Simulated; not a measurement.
# As2Zr2Be2, PBEsol: a self-consistent calculation at fixed positions

Program: an electronic-structure code (development build), plane waves with its own PAW datasets. The cell is a known structure type with other elements put in, at an estimated volume, with no exact symmetry. It was generated, and needn't be a real material.

## Input

Lengths are in Å, energies in eV and positions fractional. Keys for the starting density, mixing and convergence are left out.

```yaml
crystal:
  lattice:
    - [3.89274785, -0.0117153, -0.01686927]
    - [-0.0117153, 3.90545189, -0.02476419]
    - [-0.02798355, -0.04107929, 6.49486845]
  atoms:
    - { symbol: As, position: [0.995453, 0.499056, 0.775372] }
    - { symbol: As, position: [0.480981, 0.002754, 0.213106] }
    - { symbol: Zr, position: [0.978506, 0.506581, 0.358102] }
    - { symbol: Zr, position: [0.50024, 0.002872, 0.64061] }
    - { symbol: Be, position: [0.996956, 0.994474, 0.008525] }
    - { symbol: Be, position: [0.491262, 0.495433, 0.00281] }
kpoints:
  mp_grid: { grid: [5, 5, 3], shift: [0.0, 0.0, 0.0] }
magnetization:
  spin_polarized: false
scf:
  occupations: { method: fermi_dirac }
  lower_state_search: "off"
hamiltonian:
  pseudopotentials: { kind: paw }
  xc: pbesol
basis:
  ecutwfc: 420
```

## Result

- Free energy: -18066.4119 eV per cell, -3011.0686 eV per atom (its zero depends on the PAW datasets)
- Energy extrapolated to zero smearing: -18066.3529 eV per cell
- Valence electrons: 58
- k-points at the start of the run: 38
- Spin: not polarised

Electrons near each atom are the smooth valence density's integral over a sphere (radii in Å: As 1.40, Zr 1.40, Be 1.31). The spheres may overlap, only waves up to 11 Å⁻¹ are summed, and the values aren't ionic charges.

| Atom | Electrons |
|---|---|
| As 1 | 14.31 |
| As 2 | 14.36 |
| Zr 3 | 10.06 |
| Zr 4 | 10.03 |
| Be 5 | 1.90 |
| Be 6 | 1.89 |

Long-wave Fourier components of the smooth valence density, as its integral over the cell times exp(-iG·r), in electrons:

| h k l | d, Å | Re | Im |
|---|---|---|---|
| 0 0 1 | 6.494 | -4.47 | 0.03 |
| 0 1 0 | 3.905 | -0.01 | -0.08 |
| 1 0 0 | 3.893 | 0.02 | -0.03 |
| 0 1 -1 | 3.366 | 0.53 | 10.6 |
| 1 0 -1 | 3.352 | 0.19 | -11.6 |
| 0 1 1 | 3.328 | 0.92 | -10.9 |
| 1 0 1 | 3.326 | -1.53 | 9.83 |
| 0 0 2 | 3.247 | -20.6 | -1.54 |
| 1 -1 0 | 2.765 | -28.7 | -2.56 |
| 1 1 0 | 2.749 | -28.6 | -1.63 |
| 1 -1 1 | 2.547 | 1.48 | -0.01 |
| 1 1 -1 | 2.545 | 4.10 | 0.18 |
| 1 -1 -1 | 2.542 | 4.63 | 0.51 |
| 1 1 1 | 2.518 | 1.98 | -0.18 |

This state isn't known to be the ground state.
